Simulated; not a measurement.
# Ru4Si4Lu4, r2SCAN +U: a self-consistent calculation at fixed positions

Program: an electronic-structure code (development build), plane waves with its own PAW datasets. The cell is a known structure type with other elements put in, at an estimated volume. It was generated, and needn't be a real material.

## Input

Lengths are in Å, energies in eV and positions fractional. Keys for the starting density, mixing and convergence are left out.

```yaml
crystal:
  lattice:
    - [6.739759, 0.0, 0.0]
    - [0.0, 4.17765, 0.0]
    - [0.0, 0.0, 7.165469]
  atoms:
    - { symbol: Ru, position: [0.158, 0.25, 0.562] }
    - { symbol: Ru, position: [0.342, 0.75, 0.062] }
    - { symbol: Ru, position: [0.658, 0.25, 0.938] }
    - { symbol: Ru, position: [0.842, 0.75, 0.438] }
    - { symbol: Si, position: [0.794, 0.25, 0.612] }
    - { symbol: Si, position: [0.706, 0.75, 0.112] }
    - { symbol: Si, position: [0.294, 0.25, 0.888] }
    - { symbol: Si, position: [0.206, 0.75, 0.388] }
    - { symbol: Lu, position: [0.495, 0.25, 0.309] }
    - { symbol: Lu, position: [0.005, 0.75, 0.809] }
    - { symbol: Lu, position: [0.995, 0.25, 0.191] }
    - { symbol: Lu, position: [0.505, 0.75, 0.691] }
kpoints:
  mp_grid: { grid: [3, 4, 3], shift: [0.0, 0.0, 0.5] }
magnetization:
  spin_polarized: false
scf:
  occupations: { method: fermi_dirac }
  lower_state_search: "off"
hamiltonian:
  pseudopotentials: { kind: paw }
  xc: r2scan
  hubbard:
    projectors: all-electron-ortho-atomic
    sites: [{ species: Ru, l: d, u_eff: 2.56 }]
basis:
  ecutwfc: 500
```

## Result

- Free energy: -85095.5388 eV per cell, -7091.2949 eV per atom (its zero depends on the PAW datasets)
- Energy extrapolated to zero smearing: -85095.4319 eV per cell
- Valence electrons: 180
- k-points at the start of the run: 12
- Spin: not polarised

Electrons near each atom are the smooth valence density's integral over a sphere (radii in Å: Ru 1.40, Si 1.40, Lu 1.40). The spheres may overlap, only waves up to 11 Å⁻¹ are summed, and the values aren't ionic charges.

| Atom | Electrons |
|---|---|
| Ru 1 | 15.49 |
| Ru 2 | 15.49 |
| Ru 3 | 15.49 |
| Ru 4 | 15.49 |
| Si 5 | 3.75 |
| Si 6 | 3.75 |
| Si 7 | 3.75 |
| Si 8 | 3.75 |
| Lu 9 | 23.00 |
| Lu 10 | 23.00 |
| Lu 11 | 23.00 |
| Lu 12 | 23.00 |

Eigenvalues of the Hubbard occupation matrices (for one spin):

- Ru 1 4d: 0.68 0.76 0.78 0.78 0.82
- Ru 2 4d: 0.68 0.76 0.78 0.78 0.82
- Ru 3 4d: 0.68 0.76 0.78 0.78 0.82
- Ru 4 4d: 0.68 0.76 0.78 0.78 0.82

Long-wave Fourier components of the smooth valence density, as its integral over the cell times exp(-iG·r), in electrons:

| h k l | d, Å | Re | Im |
|---|---|---|---|
| 1 0 1 | 4.909 | 1.96 | 0.00 |
| 1 0 -1 | 4.909 | 1.96 | 0.00 |
| 0 1 1 | 3.609 | -49.1 | 0.00 |
| 0 1 -1 | 3.609 | 49.1 | 0.00 |
| 0 0 2 | 3.583 | -22.7 | 0.00 |
| 2 0 0 | 3.370 | 50.6 | 0.00 |
| 1 1 1 | 3.182 | 29.0 | 0.00 |
| 1 1 -1 | 3.182 | 29.0 | 0.00 |
| 1 -1 1 | 3.182 | -29.0 | 0.00 |
| 1 -1 -1 | 3.182 | -29.0 | 0.00 |
| 1 0 2 | 3.163 | -17.8 | 0.00 |
| 1 0 -2 | 3.163 | 17.8 | 0.00 |
| 2 0 1 | 3.050 | 16.2 | 0.00 |
| 2 0 -1 | 3.050 | -16.2 | 0.00 |

This state isn't known to be the ground state.
